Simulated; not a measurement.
# N2Sm4S3Se, PBE: a self-consistent calculation at fixed positions

Program: an electronic-structure code (development build), plane waves with its own PAW datasets. The cell is a crystal's, with a point defect. It was generated, and needn't be a real material.

## Input

Lengths are in Å, energies in eV and positions fractional. Keys for the starting density, mixing and convergence are left out.

```yaml
crystal:
  lattice:
    - [0.004282, 4.127844, -0.021151]
    - [6.727731, -2.056716, 0.060081]
    - [0.108015, 2.106243, -8.029784]
  atoms:
    - { symbol: "N", position: [0.258962, 0.936116, 0.35823] }
    - { symbol: "N", position: [0.732544, 0.089127, 0.654231] }
    - { symbol: Sm, position: [0.285065, 0.732053, 0.13316] }
    - { symbol: Sm, position: [0.684782, 0.255304, 0.86439] }
    - { symbol: S, position: [0.378841, 0.572217, 0.801874] }
    - { symbol: S, position: [0.620019, 0.448984, 0.229413] }
    - { symbol: S, position: [0.010197, 0.991797, 0.997802] }
    - { symbol: Sm, position: [0.116082, 0.860903, 0.640675] }
    - { symbol: Sm, position: [0.878474, 0.143164, 0.365445] }
    - { symbol: Se, position: [0.473432, 0.452456, 0.55356] }
kpoints:
  mp_grid: { grid: [5, 3, 3], shift: [0.0, 0.5, 0.5] }
magnetization:
  spin_polarized: false
scf:
  occupations: { method: fermi_dirac }
  lower_state_search: "off"
hamiltonian:
  pseudopotentials: { kind: paw }
  xc: pbe
basis:
  ecutwfc: 420
```

## Result

- Free energy: -41918.1868 eV per cell, -4191.8187 eV per atom (its zero depends on the PAW datasets)
- Energy extrapolated to zero smearing: -41916.6612 eV per cell
- Valence electrons: 108
- k-points at the start of the run: 23
- Spin: not polarised

Electrons near each atom are the smooth valence density's integral over a sphere (radii in Å: N 1.02, Sm 1.40, S 1.32, Se 1.40). The spheres may overlap, only waves up to 11 Å⁻¹ are summed, and the values aren't ionic charges.

| Atom | Electrons |
|---|---|
| N 1 | 4.75 |
| N 2 | 4.84 |
| Sm 3 | 13.71 |
| Sm 4 | 13.88 |
| S 5 | 5.51 |
| S 6 | 5.32 |
| S 7 | 5.36 |
| Sm 8 | 13.66 |
| Sm 9 | 13.67 |
| Se 10 | 15.13 |

Long-wave Fourier components of the smooth valence density, as its integral over the cell times exp(-iG·r), in electrons:

| h k l | d, Å | Re | Im |
|---|---|---|---|
| 0 0 1 | 8.019 | -11.7 | 5.45 |
| 0 1 0 | 6.730 | 5.49 | -4.41 |
| 0 1 1 | 5.170 | 4.18 | 2.54 |
| 0 1 -1 | 5.140 | -6.36 | 8.03 |
| 0 0 2 | 4.010 | -1.31 | -6.14 |
| 1 0 1 | 3.844 | -5.03 | -4.50 |
| 1 -1 1 | 3.837 | -6.30 | 4.86 |
| 1 0 0 | 3.824 | -5.55 | -2.62 |
| 1 -1 0 | 3.823 | -6.26 | -3.54 |
| 0 1 2 | 3.454 | 23.4 | 4.72 |
| 0 1 -2 | 3.436 | -31.5 | -9.75 |
| 0 2 0 | 3.365 | -1.17 | 4.17 |
| 1 0 2 | 3.194 | -25.2 | 2.34 |
| 1 -1 2 | 3.186 | 4.41 | -6.79 |

This state isn't known to be the ground state.
